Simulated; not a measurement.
# Si4Dy2, PBE: a self-consistent calculation at fixed positions

Program: an electronic-structure code (development build), plane waves with its own PAW datasets. The cell is disordered. It was generated, and needn't be a real material.

## Input

Lengths are in Å, energies in eV and positions fractional. Keys for the starting density, mixing and convergence are left out.

```yaml
crystal:
  lattice:
    - [4.607134, 0.028919, 1.08658]
    - [-0.031257, 5.072727, -0.041217]
    - [-0.03859, 0.047879, 4.970586]
  atoms:
    - { symbol: Si, position: [0.369796, 0.452526, 0.235244] }
    - { symbol: Si, position: [0.337253, 0.811804, 0.993092] }
    - { symbol: Si, position: [0.874641, 0.210962, 0.15038] }
    - { symbol: Si, position: [0.558976, 0.880502, 0.344589] }
    - { symbol: Dy, position: [0.38324, 0.276968, 0.728871] }
    - { symbol: Dy, position: [0.988399, 0.77145, 0.613193] }
kpoints:
  mp_grid: { grid: [4, 4, 4], shift: [0.5, 0.5, 0.0] }
magnetization:
  spin_polarized: false
scf:
  occupations: { method: fermi_dirac }
  lower_state_search: "off"
hamiltonian:
  pseudopotentials: { kind: paw }
  xc: pbe
basis:
  ecutwfc: 420
```

## Result

- Free energy: -23746.7822 eV per cell, -3957.7970 eV per atom (its zero depends on the PAW datasets)
- Energy extrapolated to zero smearing: -23746.0923 eV per cell
- Valence electrons: 56
- k-points at the start of the run: 32
- Spin: not polarised

Electrons near each atom are the smooth valence density's integral over a sphere (radii in Å: Si 1.40, Dy 1.40). The spheres may overlap, only waves up to 11 Å⁻¹ are summed, and the values aren't ionic charges.

| Atom | Electrons |
|---|---|
| Si 1 | 3.72 |
| Si 2 | 3.71 |
| Si 3 | 3.24 |
| Si 4 | 3.73 |
| Dy 5 | 18.22 |
| Dy 6 | 18.06 |

Long-wave Fourier components of the smooth valence density, as the integral over the cell of the density times exp(-iG·r), in electrons:

| h k l | d, Å | Re | Im |
|---|---|---|---|
| 0 1 0 | 5.073 | 0.47 | 1.00 |
| 0 0 1 | 4.847 | -11.7 | 20.4 |
| 1 0 0 | 4.615 | 0.57 | -10.9 |
| 1 0 1 | 3.789 | 0.46 | -0.48 |
| 0 1 1 | 3.508 | 2.71 | -9.60 |
| 0 1 -1 | 3.501 | -4.90 | -8.01 |
| 1 -1 0 | 3.418 | 12.1 | -18.4 |
| 1 1 0 | 3.410 | -5.10 | 24.3 |
| 1 -1 1 | 3.036 | 13.8 | 22.2 |
| 1 1 1 | 3.035 | -16.6 | -18.6 |
| 1 0 -1 | 3.024 | -16.1 | -0.23 |
| 1 -1 -1 | 2.600 | -18.9 | -0.77 |
| 1 1 -1 | 2.594 | 18.0 | -4.70 |
| 0 2 0 | 2.537 | -21.5 | 7.72 |

This state isn't known to be the ground state. Spin polarisation was switched off, and a magnetic state may lie much lower.
